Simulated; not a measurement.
# OsZnBa2O6, PBE: a self-consistent calculation at fixed positions

Program: an electronic-structure code (development build), plane waves with its own PAW datasets. The cell is a known structure type with other elements put in, at an estimated volume. It was generated, and needn't be a real material.

## Input

Lengths are in Å, energies in eV and positions fractional. Keys for the starting density, mixing and convergence are left out.

```yaml
crystal:
  lattice:
    - [0.0, 4.08310878, 4.08310878]
    - [4.08310878, 0.0, 4.08310878]
    - [4.08310878, 4.08310878, 0.0]
  atoms:
    - { symbol: Os, position: [0.0, 0.0, 0.0], spin: 2.0 }
    - { symbol: Zn, position: [0.5, 0.5, 0.5] }
    - { symbol: Ba, position: [0.25, 0.25, 0.25] }
    - { symbol: Ba, position: [0.75, 0.75, 0.75] }
    - { symbol: O, position: [0.759606113, 0.240393887, 0.240393887] }
    - { symbol: O, position: [0.240393887, 0.759606113, 0.759606113] }
    - { symbol: O, position: [0.240393887, 0.759606113, 0.240393887] }
    - { symbol: O, position: [0.759606113, 0.240393887, 0.759606113] }
    - { symbol: O, position: [0.240393887, 0.240393887, 0.759606113] }
    - { symbol: O, position: [0.759606113, 0.759606113, 0.240393887] }
kpoints:
  mp_grid: { grid: [4, 4, 4], shift: [0.0, 0.0, 0.0] }
magnetization:
  spin_polarized: true
scf:
  occupations: { method: fermi_dirac }
hamiltonian:
  pseudopotentials: { kind: paw }
  xc: pbe
basis:
  ecutwfc: 420
```

## Result

- Free energy: -30011.5774 eV per cell, -3001.1577 eV per atom (its zero depends on the PAW datasets)
- Energy extrapolated to zero smearing: -30011.5059 eV per cell
- Valence electrons: 84
- k-points at the start of the run: 8
- Spin: collinear
- Total spin moment of the cell: about 1.9 μB

Electrons near each atom are the smooth valence density's integral over a sphere (radii in Å: Os 1.40, Zn 1.40, Ba 1.40, O 0.95). The spheres may overlap, only waves up to 11 Å⁻¹ are summed, and the values aren't ionic charges. The spin moments are the program's own, from other spheres that don't overlap.

| Atom | Electrons | Spin moment, μB |
|---|---|---|
| Os 1 | 15.45 | 0.83 |
| Zn 2 | 11.45 | 0.01 |
| Ba 3 | 7.38 | 0.01 |
| Ba 4 | 7.38 | 0.01 |
| O 5 | 5.67 | 0.09 |
| O 6 | 5.67 | 0.09 |
| O 7 | 5.67 | 0.09 |
| O 8 | 5.67 | 0.09 |
| O 9 | 5.67 | 0.09 |
| O 10 | 5.67 | 0.09 |

Long-wave Fourier components of the smooth valence density, as its integral over the cell times exp(-iG·r), in electrons:

| h k l | d, Å | Re | Im |
|---|---|---|---|
| 0 0 1 | 4.715 | 4.07 | 0.00 |
| 0 1 0 | 4.715 | 4.07 | 0.00 |
| 1 0 0 | 4.715 | 4.07 | 0.00 |
| 1 1 1 | 4.715 | 4.07 | 0.00 |
| 0 1 1 | 4.083 | 20.5 | 0.00 |
| 1 0 1 | 4.083 | 20.5 | 0.00 |
| 1 1 0 | 4.083 | 20.5 | 0.00 |
| 0 1 -1 | 2.887 | 14.4 | 0.00 |
| 1 0 -1 | 2.887 | 14.4 | 0.00 |
| 1 1 2 | 2.887 | 14.4 | 0.00 |
| 1 -1 0 | 2.887 | 14.4 | 0.00 |
| 1 2 1 | 2.887 | 14.4 | 0.00 |
| 2 1 1 | 2.887 | 14.4 | 0.00 |
| 0 1 2 | 2.462 | -0.92 | 0.00 |

This state isn't known to be the ground state.
